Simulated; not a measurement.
# Li10O10Sb2, r2SCAN: a self-consistent calculation at fixed positions

Program: an electronic-structure code (development build), plane waves with its own PAW datasets. The cell is a slab in vacuum. It was generated, and needn't be a real material.

## Input

Lengths are in Å, energies in eV and positions fractional. Keys for the starting density, mixing and convergence are left out.

```yaml
crystal:
  lattice:
    - [5.868376, 0.0, 0.0]
    - [-0.145677, 3.962995, 0.0]
    - [0.0, 0.0, 24.74908102]
  atoms:
    - { symbol: Li, position: [0.087171, 0.889055, 0.45644042] }
    - { symbol: Li, position: [0.343615, 0.366838, 0.63593604] }
    - { symbol: Li, position: [0.296599, 0.422777, 0.41369851] }
    - { symbol: Li, position: [0.578772, 0.878571, 0.59923105] }
    - { symbol: O, position: [0.295708, 0.897081, 0.39538199] }
    - { symbol: O, position: [0.562692, 0.393574, 0.57884338] }
    - { symbol: O, position: [0.052552, 0.388618, 0.47213708] }
    - { symbol: O, position: [0.348277, 0.860052, 0.65655291] }
    - { symbol: Sb, position: [0.022152, 0.927925, 0.34521626] }
    - { symbol: Sb, position: [0.317589, 0.390839, 0.52502473] }
    - { symbol: O, position: [0.813523, 0.908807, 0.40056318] }
    - { symbol: O, position: [0.100244, 0.376948, 0.58175937] }
    - { symbol: O, position: [0.544243, 0.398175, 0.47170629] }
    - { symbol: O, position: [0.815299, 0.876274, 0.65114419] }
    - { symbol: Li, position: [0.541133, 0.919644, 0.34640407] }
    - { symbol: Li, position: [0.796633, 0.39742, 0.52383608] }
    - { symbol: Li, position: [0.548358, 0.901084, 0.45045035] }
    - { symbol: Li, position: [0.818704, 0.359292, 0.62959715] }
    - { symbol: Li, position: [0.819611, 0.40257, 0.42132475] }
    - { symbol: Li, position: [0.081028, 0.860068, 0.60537838] }
    - { symbol: O, position: [0.041361, 0.425237, 0.3434471] }
    - { symbol: O, position: [0.3056, 0.89696, 0.52524723] }
kpoints:
  mp_grid: { grid: [3, 5, 1], shift: [0.5, 0.0, 0.0] }
magnetization:
  spin_polarized: false
scf:
  occupations: { method: fermi_dirac }
  lower_state_search: "off"
hamiltonian:
  pseudopotentials: { kind: paw }
  xc: r2scan
efield:
  axis: 3
  dipole_correction: true
basis:
  ecutwfc: 500
```

## Result

- Free energy: -20744.7957 eV per cell, -942.9453 eV per atom (its zero depends on the PAW datasets)
- Energy extrapolated to zero smearing: -20744.6855 eV per cell
- Valence electrons: 120
- k-points at the start of the run: 8
- Spin: not polarised

Electrons near each atom are the smooth valence density's integral over a sphere (radii in Å: Li 1.40, O 0.95, Sb 1.40). The spheres may overlap, only waves up to 11 Å⁻¹ are summed, and the values aren't ionic charges.

| Atom | Electrons |
|---|---|
| Li 1 | 3.67 |
| Li 2 | 3.61 |
| Li 3 | 3.57 |
| Li 4 | 3.69 |
| O 5 | 5.78 |
| O 6 | 5.82 |
| O 7 | 5.79 |
| O 8 | 5.41 |
| Sb 9 | 13.85 |
| Sb 10 | 14.27 |
| O 11 | 5.86 |
| O 12 | 5.81 |
| O 13 | 5.85 |
| O 14 | 5.44 |
| Li 15 | 3.01 |
| Li 16 | 3.51 |
| Li 17 | 3.47 |
| Li 18 | 3.37 |
| Li 19 | 3.68 |
| Li 20 | 3.46 |
| O 21 | 5.80 |
| O 22 | 5.85 |

Long-wave Fourier components of the smooth valence density, as its integral over the cell times exp(-iG·r), in electrons:

| h k l | d, Å | Re | Im |
|---|---|---|---|
| 0 0 1 | 24.749 | -95.0 | -6.19 |
| 0 0 2 | 12.374 | 38.8 | 5.61 |
| 0 0 3 | 8.250 | 9.16 | 1.43 |
| 0 0 4 | 6.187 | -22.2 | -8.33 |
| 1 0 0 | 5.864 | 8.05 | -18.6 |
| 1 0 1 | 5.706 | -1.98 | 1.11 |
| 1 0 -1 | 5.706 | -1.29 | 32.5 |
| 1 0 2 | 5.299 | -12.8 | 5.31 |
| 1 0 -2 | 5.299 | -10.1 | -31.0 |
| 0 0 5 | 4.950 | 5.32 | 9.30 |
| 1 0 3 | 4.780 | 24.2 | 2.74 |
| 1 0 -3 | 4.780 | 13.6 | 16.4 |
| 1 0 4 | 4.256 | -23.7 | -14.9 |
| 1 0 -4 | 4.256 | -4.37 | -2.25 |

This state isn't known to be the ground state.
